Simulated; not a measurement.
# AgPbLi2, a composed functional: a self-consistent calculation at fixed positions

Program: an electronic-structure code (development build), plane waves with its own PAW datasets. The cell is a known structure type with other elements put in, at an estimated volume. It was generated, and needn't be a real material.

## Input

Lengths are in Å, energies in eV and positions fractional. Keys for the starting density, mixing and convergence are left out.

```yaml
crystal:
  lattice:
    - [0.0, 3.382704, 3.382704]
    - [3.382704, 0.0, 3.382704]
    - [3.382704, 3.382704, 0.0]
  atoms:
    - { symbol: Ag, position: [0.75, 0.75, 0.75] }
    - { symbol: Pb, position: [0.0, 0.0, 0.0] }
    - { symbol: Li, position: [0.25, 0.25, 0.25] }
    - { symbol: Li, position: [0.5, 0.5, 0.5] }
kpoints:
  mp_grid: { grid: [5, 5, 5], shift: [0.0, 0.0, 0.0] }
magnetization:
  spin_polarized: false
scf:
  occupations: { method: methfessel_paxton, width: 0.0665 }
  lower_state_search: "off"
hamiltonian:
  pseudopotentials: { kind: paw }
  xc:
    exchange: { pbe: { weight: 1.0, kappa: 0.968, mu: 0.1928 } }
    correlation: lyp
basis:
  ecutwfc: 420
```

## Result

- Free energy: -19827.8418 eV per cell, -4956.9605 eV per atom (its zero depends on the PAW datasets)
- Energy extrapolated to zero smearing: -19827.8414 eV per cell
- Valence electrons: 39
- k-points at the start of the run: 10
- Spin: not polarised

Electrons near each atom are the smooth valence density's integral over a sphere (radii in Å: Ag 1.40, Pb 1.40, Li 1.40). The spheres may overlap, only waves up to 11 Å⁻¹ are summed, and the values aren't ionic charges.

| Atom | Electrons |
|---|---|
| Ag 1 | 18.07 |
| Pb 2 | 12.13 |
| Li 3 | 2.62 |
| Li 4 | 2.56 |

Long-wave Fourier components of the smooth valence density, as the integral over the cell of the density times exp(-iG·r), in electrons:

| h k l | d, Å | Re | Im |
|---|---|---|---|
| 0 1 0 | 3.906 | 7.35 | 12.7 |
| 1 0 0 | 3.906 | 7.35 | 12.7 |
| 0 0 1 | 3.906 | 7.35 | 12.7 |
| 1 1 1 | 3.906 | 7.35 | -12.7 |
| 0 1 1 | 3.383 | -5.26 | 0.00 |
| 1 0 1 | 3.383 | -5.26 | 0.00 |
| 1 1 0 | 3.383 | -5.26 | 0.00 |
| 0 1 -1 | 2.392 | 19.2 | 0.00 |
| 1 0 -1 | 2.392 | 19.2 | 0.00 |
| 1 -1 0 | 2.392 | 19.2 | 0.00 |
| 1 1 2 | 2.392 | 19.2 | 0.00 |
| 1 2 1 | 2.392 | 19.2 | 0.00 |
| 2 1 1 | 2.392 | 19.2 | 0.00 |
| 1 -1 1 | 2.040 | 2.86 | 7.04 |

This state isn't known to be the ground state.
